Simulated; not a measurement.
# Zn13Co, a composed functional: a self-consistent calculation at fixed positions

Program: an electronic-structure code (development build), plane waves with its own PAW datasets. The cell is strained, with displaced atoms. It was generated, and needn't be a real material.

## Input

Lengths are in Å, energies in eV and positions fractional. Keys for the starting density, mixing and convergence are left out.

```yaml
crystal:
  lattice:
    - [3.571617, 3.719573, 3.89044]
    - [3.530691, -3.726725, 3.934684]
    - [2.912214, 0.039711, -3.92667]
  atoms:
    - { symbol: Zn, position: [0.367884, 0.786801, 0.331497] }
    - { symbol: Zn, position: [0.215613, 0.624164, 0.667861] }
    - { symbol: Zn, position: [0.616006, 0.221268, 0.675697] }
    - { symbol: Zn, position: [0.775285, 0.363562, 0.31656] }
    - { symbol: Co, position: [0.999176, 0.000111, 0.480805] }
    - { symbol: Zn, position: [0.353539, 0.001127, 0.791719] }
    - { symbol: Zn, position: [0.994092, 0.65402, 0.201071] }
    - { symbol: Zn, position: [0.661318, 0.99202, 0.203088] }
    - { symbol: Zn, position: [0.003486, 0.349415, 0.792875] }
    - { symbol: Zn, position: [0.211046, 0.215169, 0.372171] }
    - { symbol: Zn, position: [0.778539, 0.786905, 0.654107] }
    - { symbol: Zn, position: [0.606001, 0.620985, 0.920968] }
    - { symbol: Zn, position: [0.391872, 0.390428, 0.064885] }
    - { symbol: Zn, position: [0.993473, 0.986079, 0.992385] }
kpoints:
  mp_grid: { grid: [3, 3, 4], shift: [0.5, 0.0, 0.0] }
magnetization:
  spin_polarized: false
scf:
  occupations: { method: gaussian, width: 0.0107 }
  lower_state_search: "off"
hamiltonian:
  pseudopotentials: { kind: paw }
  xc: { exchange: r2scan, correlation: pbesol }
basis:
  ecutwfc: 500
```

## Result

- Free energy: -48433.4963 eV per cell, -3459.5355 eV per atom (its zero depends on the PAW datasets)
- Energy extrapolated to zero smearing: -48433.4962 eV per cell
- Valence electrons: 173
- k-points at the start of the run: 19
- Spin: not polarised

Electrons near each atom are the smooth valence density's integral over a sphere (radii in Å: Zn 1.40, Co 1.39). The spheres may overlap, only waves up to 11 Å⁻¹ are summed, and the values aren't ionic charges.

| Atom | Electrons |
|---|---|
| Zn 1 | 11.48 |
| Zn 2 | 11.46 |
| Zn 3 | 11.47 |
| Zn 4 | 11.45 |
| Co 5 | 17.20 |
| Zn 6 | 11.59 |
| Zn 7 | 11.61 |
| Zn 8 | 11.63 |
| Zn 9 | 11.55 |
| Zn 10 | 11.50 |
| Zn 11 | 11.54 |
| Zn 12 | 11.62 |
| Zn 13 | 11.59 |
| Zn 14 | 11.69 |

Long-wave Fourier components of the smooth valence density, as its integral over the cell times exp(-iG·r), in electrons:

| h k l | d, Å | Re | Im |
|---|---|---|---|
| 1 0 0 | 6.052 | 12.2 | 0.63 |
| 0 1 0 | 6.042 | 14.0 | 1.40 |
| 1 1 0 | 5.183 | 9.13 | 2.27 |
| 0 0 1 | 4.795 | -6.60 | 0.53 |
| 0 1 -1 | 4.011 | -13.7 | 4.07 |
| 1 0 -1 | 3.957 | -14.4 | 6.11 |
| 1 1 -1 | 3.920 | -10.6 | 6.46 |
| 1 -1 0 | 3.723 | 8.89 | 0.66 |
| 1 0 1 | 3.587 | -12.1 | -0.23 |
| 0 1 1 | 3.544 | -13.9 | -0.02 |
| 1 1 1 | 3.221 | -3.29 | -2.18 |
| 2 1 0 | 3.136 | 1.62 | 1.37 |
| 1 2 0 | 3.132 | 2.95 | -0.60 |
| 2 0 0 | 3.026 | 5.00 | -0.20 |

This state isn't known to be the ground state.
